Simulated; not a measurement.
# S8Dy4Cu4, r2SCAN: a self-consistent calculation at fixed positions

Program: an electronic-structure code (development build), plane waves with its own PAW datasets. The cell is disordered. It was generated, and needn't be a real material.

## Input

Lengths are in Å, energies in eV and positions fractional. Keys for the starting density, mixing and convergence are left out.

```yaml
crystal:
  lattice:
    - [7.115273, 1.027532, 0.46086]
    - [-1.594966, 7.070757, 0.528273]
    - [0.026294, 0.115729, 7.421581]
  atoms:
    - { symbol: S, position: [0.558254, 0.959752, 0.020632] }
    - { symbol: S, position: [0.14303, 0.437821, 0.103673] }
    - { symbol: S, position: [0.724447, 0.862637, 0.289338] }
    - { symbol: S, position: [0.297623, 0.64585, 0.303975] }
    - { symbol: S, position: [0.838804, 0.56812, 0.412852] }
    - { symbol: S, position: [0.52535, 0.632896, 0.53652] }
    - { symbol: S, position: [0.805959, 0.343311, 0.131086] }
    - { symbol: S, position: [0.154387, 0.085278, 0.64893] }
    - { symbol: Dy, position: [0.44188, 0.32027, 0.837557] }
    - { symbol: Dy, position: [0.425454, 0.256752, 0.335187] }
    - { symbol: Dy, position: [0.133234, 0.959221, 0.088946] }
    - { symbol: Dy, position: [0.806296, 0.682441, 0.860371] }
    - { symbol: Cu, position: [0.095204, 0.460428, 0.628783] }
    - { symbol: Cu, position: [0.848272, 0.162601, 0.838031] }
    - { symbol: Cu, position: [0.57392, 0.972129, 0.637066] }
    - { symbol: Cu, position: [0.880087, 0.196677, 0.454686] }
kpoints:
  mp_grid: { grid: [3, 3, 3], shift: [0.5, 0.5, 0.0] }
magnetization:
  spin_polarized: false
scf:
  occupations: { method: fermi_dirac, width: 0.0931 }
  lower_state_search: standard
hamiltonian:
  pseudopotentials: { kind: paw }
  xc: r2scan
basis:
  ecutwfc: 500
```

## Result

- Free energy: -76228.6342 eV per cell, -4764.2896 eV per atom (its zero depends on the PAW datasets)
- Energy extrapolated to zero smearing: -76227.9557 eV per cell
- Valence electrons: 204
- k-points at the start of the run: 14
- Spin: not polarised

Electrons near each atom are the smooth valence density's integral over a sphere (radii in Å: S 1.32, Dy 1.40, Cu 1.40). The spheres may overlap, only waves up to 11 Å⁻¹ are summed, and the values aren't ionic charges.

| Atom | Electrons |
|---|---|
| S 1 | 5.22 |
| S 2 | 5.18 |
| S 3 | 5.15 |
| S 4 | 5.16 |
| S 5 | 5.12 |
| S 6 | 5.21 |
| S 7 | 5.24 |
| S 8 | 5.17 |
| Dy 9 | 17.77 |
| Dy 10 | 17.72 |
| Dy 11 | 17.73 |
| Dy 12 | 17.71 |
| Cu 13 | 18.10 |
| Cu 14 | 18.19 |
| Cu 15 | 18.18 |
| Cu 16 | 18.10 |

Long-wave Fourier components of the smooth valence density, as the integral over the cell of the density times exp(-iG·r), in electrons:

| h k l | d, Å | Re | Im |
|---|---|---|---|
| 0 0 1 | 7.373 | -7.80 | 26.2 |
| 0 1 0 | 7.217 | 10.9 | -40.6 |
| 1 0 0 | 7.163 | 6.07 | 17.7 |
| 0 1 1 | 5.414 | 12.7 | 10.2 |
| 1 0 1 | 5.346 | -14.6 | -0.69 |
| 1 -1 0 | 5.300 | -1.73 | 12.2 |
| 1 0 -1 | 4.952 | 26.7 | -2.80 |
| 0 1 -1 | 4.934 | 5.93 | 18.0 |
| 1 1 0 | 4.892 | -14.5 | 15.0 |
| 1 -1 -1 | 4.327 | 42.5 | -27.3 |
| 1 1 1 | 4.311 | 7.11 | -23.4 |
| 1 -1 1 | 4.280 | 3.01 | -40.1 |
| 1 1 -1 | 3.876 | 23.5 | 20.6 |
| 0 0 2 | 3.686 | -4.67 | 11.7 |

This state isn't known to be the ground state. Spin polarisation was switched off, and a magnetic state may lie much lower.
